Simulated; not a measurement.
# MgCrF6, a composed functional: a self-consistent calculation at fixed positions

Program: an electronic-structure code (development build), plane waves with its own PAW datasets. The cell is a known structure type with other elements put in, at an estimated volume. It was generated, and needn't be a real material.

## Input

Lengths are in Å, energies in eV and positions fractional. Keys for the starting density, mixing and convergence are left out.

```yaml
crystal:
  lattice:
    - [2.47586, 4.288316, 0.0]
    - [-2.47586, 4.288316, 0.0]
    - [0.0, -2.858877, 4.519813]
  atoms:
    - { symbol: Mg, position: [0.5, 0.5, 0.5] }
    - { symbol: Cr, position: [0.0, 0.0, 0.0] }
    - { symbol: F, position: [0.22, 0.63, 0.775] }
    - { symbol: F, position: [0.925, 0.22, 0.775] }
    - { symbol: F, position: [0.63, 0.925, 0.775] }
    - { symbol: F, position: [0.78, 0.37, 0.225] }
    - { symbol: F, position: [0.075, 0.78, 0.225] }
    - { symbol: F, position: [0.37, 0.075, 0.225] }
kpoints:
  mp_grid: { grid: [5, 5, 4], shift: [0.0, 0.0, 0.0] }
magnetization:
  spin_polarized: false
scf:
  occupations: { method: fermi_dirac }
  lower_state_search: "off"
hamiltonian:
  pseudopotentials: { kind: paw }
  xc: { exchange: { rpbe: 0.32, pbe: 0.68 }, correlation: pbe }
basis:
  ecutwfc: 420
```

## Result

- Free energy: -10162.8825 eV per cell, -1270.3603 eV per atom (its zero depends on the PAW datasets)
- Energy extrapolated to zero smearing: -10162.7021 eV per cell
- Valence electrons: 66
- k-points at the start of the run: 51
- Spin: not polarised

Electrons near each atom are the smooth valence density's integral over a sphere (radii in Å: Mg 1.40, Cr 1.40, F 0.96). The spheres may overlap, only waves up to 11 Å⁻¹ are summed, and the values aren't ionic charges.

| Atom | Electrons |
|---|---|
| Mg 1 | 8.97 |
| Cr 2 | 16.03 |
| F 3 | 6.75 |
| F 4 | 6.75 |
| F 5 | 6.75 |
| F 6 | 6.75 |
| F 7 | 6.75 |
| F 8 | 6.75 |

Long-wave Fourier components of the smooth valence density, as its integral over the cell times exp(-iG·r), in electrons:

| h k l | d, Å | Re | Im |
|---|---|---|---|
| 0 0 1 | 4.520 | 9.03 | 0.00 |
| 1 0 0 | 4.089 | 7.75 | 0.00 |
| 0 1 0 | 4.089 | 7.75 | 0.00 |
| 1 1 -1 | 4.089 | 7.75 | 0.00 |
| 1 0 -1 | 3.624 | 20.7 | 0.00 |
| 0 1 -1 | 3.624 | 20.7 | 0.00 |
| 1 1 0 | 3.624 | 20.7 | 0.00 |
| 1 0 1 | 2.659 | 13.7 | 0.00 |
| 1 1 -2 | 2.659 | 13.7 | 0.00 |
| 0 1 1 | 2.659 | 13.7 | 0.00 |
| 1 -1 0 | 2.476 | 0.91 | 0.00 |
| 2 1 -1 | 2.476 | 0.91 | 0.00 |
| 1 2 -1 | 2.476 | 0.91 | 0.00 |
| 1 0 -2 | 2.292 | -1.62 | 0.00 |

This state isn't known to be the ground state.
